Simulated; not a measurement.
# H4K6, BLYP: a self-consistent calculation at fixed positions

Program: an electronic-structure code (development build), plane waves with its own PAW datasets. The cell is a known structure type with other elements put in, at an estimated volume. It was generated, and needn't be a real material.

## Input

Lengths are in Å, energies in eV and positions fractional. Keys for the starting density, mixing and convergence are left out.

```yaml
crystal:
  lattice:
    - [1.272282, 5.586741, 5.228287]
    - [1.272282, -5.586741, 5.228287]
    - [5.847522, 0.0, -5.228287]
  atoms:
    - { symbol: H, position: [0.4302, 0.0404, 0.1253] }
    - { symbol: H, position: [0.9596, 0.5698, 0.3747] }
    - { symbol: H, position: [0.5698, 0.9596, 0.8747] }
    - { symbol: H, position: [0.0404, 0.4302, 0.6253] }
    - { symbol: K, position: [0.5, 0.5, 0.5] }
    - { symbol: K, position: [0.5, 0.5, 0.0] }
    - { symbol: K, position: [0.7404, 0.9568, 0.5034] }
    - { symbol: K, position: [0.0432, 0.2596, 0.9966] }
    - { symbol: K, position: [0.2596, 0.0432, 0.4966] }
    - { symbol: K, position: [0.9568, 0.7404, 0.0034] }
kpoints:
  mp_grid: { grid: [3, 3, 3], shift: [0.0, 0.0, 0.5] }
magnetization:
  spin_polarized: false
scf:
  occupations: { method: fermi_dirac }
  lower_state_search: "off"
hamiltonian:
  pseudopotentials: { kind: paw }
  xc: blyp
basis:
  ecutwfc: 420
```

## Result

- Free energy: -9320.6649 eV per cell, -932.0665 eV per atom (its zero depends on the PAW datasets)
- Energy extrapolated to zero smearing: -9320.5827 eV per cell
- Valence electrons: 58
- k-points at the start of the run: 10
- Spin: not polarised

Electrons near each atom are the smooth valence density's integral over a sphere (radii in Å: H 0.66, K 1.40). The spheres may overlap, only waves up to 11 Å⁻¹ are summed, and the values aren't ionic charges.

| Atom | Electrons |
|---|---|
| H 1 | 0.53 |
| H 2 | 0.53 |
| H 3 | 0.53 |
| H 4 | 0.53 |
| K 5 | 7.81 |
| K 6 | 7.81 |
| K 7 | 7.79 |
| K 8 | 7.79 |
| K 9 | 7.79 |
| K 10 | 7.79 |

Long-wave Fourier components of the smooth valence density, as its integral over the cell times exp(-iG·r), in electrons:

| h k l | d, Å | Re | Im |
|---|---|---|---|
| 0 1 0 | 7.234 | -1.54 | 0.00 |
| 1 0 0 | 7.234 | -1.54 | 0.00 |
| 0 1 -1 | 6.244 | -12.9 | 0.00 |
| 1 0 -1 | 6.244 | 12.9 | 0.00 |
| 1 -1 0 | 5.587 | 16.8 | 0.00 |
| 1 1 0 | 4.746 | 0.43 | 0.00 |
| 1 -1 1 | 4.346 | -2.52 | 0.00 |
| 1 -1 -1 | 4.346 | 2.52 | 0.00 |
| 0 1 1 | 4.289 | -9.81 | 0.00 |
| 1 0 1 | 4.289 | 9.81 | 0.00 |
| 0 2 -1 | 3.817 | -19.7 | 0.00 |
| 2 0 -1 | 3.817 | 19.7 | 0.00 |
| 1 1 -2 | 3.765 | 4.10 | 0.00 |
| 0 1 -2 | 3.677 | -0.28 | 0.00 |

This state isn't known to be the ground state.
